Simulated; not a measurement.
# KPd2In9, a composed functional: a self-consistent calculation at fixed positions

Program: an electronic-structure code (development build), plane waves with its own PAW datasets. The cell is a known structure type with other elements put in, then strained and with its atoms displaced. It was generated, and needn't be a real material.

## Input

Lengths are in Å, energies in eV and positions fractional. Keys for the starting density, mixing and convergence are left out.

```yaml
crystal:
  lattice:
    - [4.5812, 7.668919, -0.061131]
    - [-4.446749, 7.591294, 0.012225]
    - [-0.035362, -0.013611, 4.299067]
  atoms:
    - { symbol: K, position: [0.014705, 0.005872, 0.946101] }
    - { symbol: Pd, position: [0.338717, 0.348504, 0.983031] }
    - { symbol: Pd, position: [0.683429, 0.681166, 0.032853] }
    - { symbol: In, position: [0.192192, 0.202009, 0.513592] }
    - { symbol: In, position: [0.77104, 0.425359, 0.509838] }
    - { symbol: In, position: [0.604495, 0.210881, 0.505122] }
    - { symbol: In, position: [0.795184, 0.801335, 0.519356] }
    - { symbol: In, position: [0.232895, 0.572445, 0.454187] }
    - { symbol: In, position: [0.402749, 0.802865, 0.543525] }
    - { symbol: In, position: [0.990366, 0.493401, 0.062361] }
    - { symbol: In, position: [0.501238, 0.519021, 0.983643] }
    - { symbol: In, position: [0.516611, 0.973379, 0.996008] }
kpoints:
  mp_grid: { grid: [3, 3, 4], shift: [0.5, 0.0, 0.0] }
magnetization:
  spin_polarized: false
scf:
  occupations: { method: gaussian, width: 0.0755 }
  lower_state_search: "off"
hamiltonian:
  pseudopotentials: { kind: paw }
  xc: { exchange: r2scan, correlation: pbe }
basis:
  ecutwfc: 500
```

## Result

- Free energy: -66018.4405 eV per cell, -5501.5367 eV per atom (its zero depends on the PAW datasets)
- Energy extrapolated to zero smearing: -66018.4323 eV per cell
- Valence electrons: 162
- k-points at the start of the run: 19
- Spin: not polarised

Electrons near each atom are the smooth valence density's integral over a sphere (radii in Å: K 1.40, Pd 1.40, In 1.40). The spheres may overlap, only waves up to 11 Å⁻¹ are summed, and the values aren't ionic charges.

| Atom | Electrons |
|---|---|
| K 1 | 7.84 |
| Pd 2 | 17.41 |
| Pd 3 | 17.77 |
| In 4 | 11.38 |
| In 5 | 11.48 |
| In 6 | 11.40 |
| In 7 | 11.45 |
| In 8 | 11.45 |
| In 9 | 11.47 |
| In 10 | 11.57 |
| In 11 | 11.61 |
| In 12 | 11.68 |

Long-wave Fourier components of the smooth valence density, as its integral over the cell times exp(-iG·r), in electrons:

| h k l | d, Å | Re | Im |
|---|---|---|---|
| 1 0 0 | 7.828 | -28.2 | 3.08 |
| 0 1 0 | 7.710 | -27.8 | 3.63 |
| 1 1 0 | 7.629 | -24.5 | -2.66 |
| 1 -1 0 | 4.513 | 19.5 | 4.77 |
| 2 1 0 | 4.464 | 12.1 | -8.88 |
| 1 2 0 | 4.399 | 14.7 | -9.37 |
| 0 0 1 | 4.299 | 5.50 | 1.07 |
| 2 0 0 | 3.914 | -9.19 | -0.86 |
| 0 2 0 | 3.855 | 0.04 | 5.47 |
| 2 2 0 | 3.815 | -1.65 | 5.31 |
| 1 0 -1 | 3.796 | -12.2 | 4.68 |
| 0 1 1 | 3.772 | -8.40 | 12.2 |
| 1 1 -1 | 3.755 | -15.7 | -5.83 |
| 1 0 1 | 3.741 | -8.22 | -3.41 |

This state isn't known to be the ground state.
